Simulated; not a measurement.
# K4O6Te2, PBE: a self-consistent calculation at fixed positions

Program: an electronic-structure code (development build), plane waves with its own PAW datasets. The cell is strained, with displaced atoms. It was generated, and needn't be a real material.

## Input

Lengths are in Å, energies in eV and positions fractional. Keys for the starting density, mixing and convergence are left out.

```yaml
crystal:
  lattice:
    - [3.07439, 5.31857, -0.000865]
    - [-3.071576, 5.316945, -0.001691]
    - [0.00093, -0.001661, 6.914224]
  atoms:
    - { symbol: K, position: [0.000883, 0.997106, 0.002147] }
    - { symbol: O, position: [0.25186, 0.130075, 0.263648] }
    - { symbol: O, position: [0.611517, 0.271006, 0.252337] }
    - { symbol: O, position: [0.108942, 0.613405, 0.248085] }
    - { symbol: O, position: [0.729642, 0.895513, 0.745351] }
    - { symbol: O, position: [0.390053, 0.730768, 0.72621] }
    - { symbol: O, position: [0.874197, 0.382434, 0.731487] }
    - { symbol: K, position: [0.334413, 0.321399, 0.615125] }
    - { symbol: K, position: [0.675183, 0.676219, 0.383561] }
    - { symbol: Te, position: [0.332672, 0.330894, 0.139485] }
    - { symbol: Te, position: [0.66919, 0.678446, 0.835453] }
    - { symbol: K, position: [0.022403, 0.991426, 0.49961] }
kpoints:
  mp_grid: { grid: [4, 4, 3], shift: [0.0, 0.0, 0.0] }
magnetization:
  spin_polarized: false
scf:
  occupations: { method: fermi_dirac }
  lower_state_search: "off"
hamiltonian:
  pseudopotentials: { kind: paw }
  xc: pbe
basis:
  ecutwfc: 420
```

## Result

- Free energy: -23516.0470 eV per cell, -1959.6706 eV per atom (its zero depends on the PAW datasets)
- Energy extrapolated to zero smearing: -23516.0470 eV per cell
- Valence electrons: 104
- k-points at the start of the run: 26
- Spin: not polarised

Electrons near each atom are the smooth valence density's integral over a sphere (radii in Å: K 1.40, O 0.95, Te 1.40). The spheres may overlap, only waves up to 11 Å⁻¹ are summed, and the values aren't ionic charges.

| Atom | Electrons |
|---|---|
| K 1 | 7.88 |
| O 2 | 5.82 |
| O 3 | 5.82 |
| O 4 | 5.82 |
| O 5 | 5.92 |
| O 6 | 5.83 |
| O 7 | 5.81 |
| K 8 | 7.86 |
| K 9 | 7.87 |
| Te 10 | 15.76 |
| Te 11 | 16.04 |
| K 12 | 7.91 |

Long-wave Fourier components of the smooth valence density, as the integral over the cell of the density times exp(-iG·r), in electrons:

| h k l | d, Å | Re | Im |
|---|---|---|---|
| 0 0 1 | 6.914 | 2.30 | 0.98 |
| 1 0 0 | 5.323 | -6.33 | -0.33 |
| 0 1 0 | 5.320 | -5.37 | 0.02 |
| 1 1 0 | 5.318 | -9.05 | 0.12 |
| 1 0 -1 | 4.218 | 18.1 | 1.58 |
| 1 0 1 | 4.218 | -21.5 | -1.96 |
| 0 1 -1 | 4.217 | 17.6 | -2.02 |
| 1 1 -1 | 4.216 | -21.1 | 3.64 |
| 0 1 1 | 4.215 | -21.5 | -0.55 |
| 1 1 1 | 4.214 | 17.2 | 3.06 |
| 0 0 2 | 3.457 | -23.1 | -3.17 |
| 1 -1 0 | 3.073 | 30.9 | -0.66 |
| 2 1 0 | 3.072 | 29.6 | -1.86 |
| 1 2 0 | 3.070 | 30.2 | -0.89 |

This state isn't known to be the ground state.
